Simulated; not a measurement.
# Sb4Th2, PBE: a self-consistent calculation at fixed positions

Program: an electronic-structure code (development build), plane waves with its own PAW datasets. The cell is strained, with displaced atoms. It was generated, and needn't be a real material.

## Input

Lengths are in Å, energies in eV and positions fractional. Keys for the starting density, mixing and convergence are left out.

```yaml
crystal:
  lattice:
    - [4.469139, 0.001911, 0.012321]
    - [0.001911, 4.466499, 0.005043]
    - [0.025962, 0.010626, 9.412893]
  atoms:
    - { symbol: Sb, position: [0.044924, 0.979716, 0.026637] }
    - { symbol: Sb, position: [0.46975, 0.517654, 0.011705] }
    - { symbol: Th, position: [0.002507, 0.446885, 0.262775] }
    - { symbol: Th, position: [0.542365, 0.997574, 0.705626] }
    - { symbol: Sb, position: [0.989022, 0.496539, 0.647402] }
    - { symbol: Sb, position: [0.526411, 0.975994, 0.389246] }
kpoints:
  mp_grid: { grid: [4, 4, 2], shift: [0.0, 0.0, 0.0] }
magnetization:
  spin_polarized: false
scf:
  occupations: { method: fermi_dirac }
  lower_state_search: "off"
hamiltonian:
  pseudopotentials: { kind: paw }
  xc: pbe
basis:
  ecutwfc: 420
```

## Result

- Free energy: -52408.8225 eV per cell, -8734.8037 eV per atom (its zero depends on the PAW datasets)
- Energy extrapolated to zero smearing: -52408.7767 eV per cell
- Valence electrons: 84
- k-points at the start of the run: 20
- Spin: not polarised

Electrons near each atom are the smooth valence density's integral over a sphere (radii in Å: Sb 1.40, Th 1.40). The spheres may overlap, only waves up to 11 Å⁻¹ are summed, and the values aren't ionic charges.

| Atom | Electrons |
|---|---|
| Sb 1 | 13.16 |
| Sb 2 | 13.13 |
| Th 3 | 8.50 |
| Th 4 | 8.51 |
| Sb 5 | 13.23 |
| Sb 6 | 13.21 |

Long-wave Fourier components of the smooth valence density, as its integral over the cell times exp(-iG·r), in electrons:

| h k l | d, Å | Re | Im |
|---|---|---|---|
| 0 0 1 | 9.413 | 4.82 | -1.53 |
| 0 0 2 | 4.706 | 8.28 | -8.04 |
| 1 0 0 | 4.469 | 0.15 | -0.92 |
| 0 1 0 | 4.466 | 0.22 | 2.06 |
| 1 0 1 | 4.046 | 0.81 | -4.28 |
| 0 1 1 | 4.039 | -3.68 | -3.64 |
| 0 1 -1 | 4.032 | -2.63 | 6.78 |
| 1 0 -1 | 4.029 | 4.34 | -10.4 |
| 1 0 2 | 3.250 | -7.09 | -22.1 |
| 0 1 2 | 3.243 | 3.45 | 17.5 |
| 0 1 -2 | 3.236 | 5.05 | -9.84 |
| 1 0 -2 | 3.232 | -4.22 | 11.9 |
| 1 1 0 | 3.160 | -8.05 | -1.67 |
| 1 -1 0 | 3.158 | -8.55 | 4.11 |

This state isn't known to be the ground state.
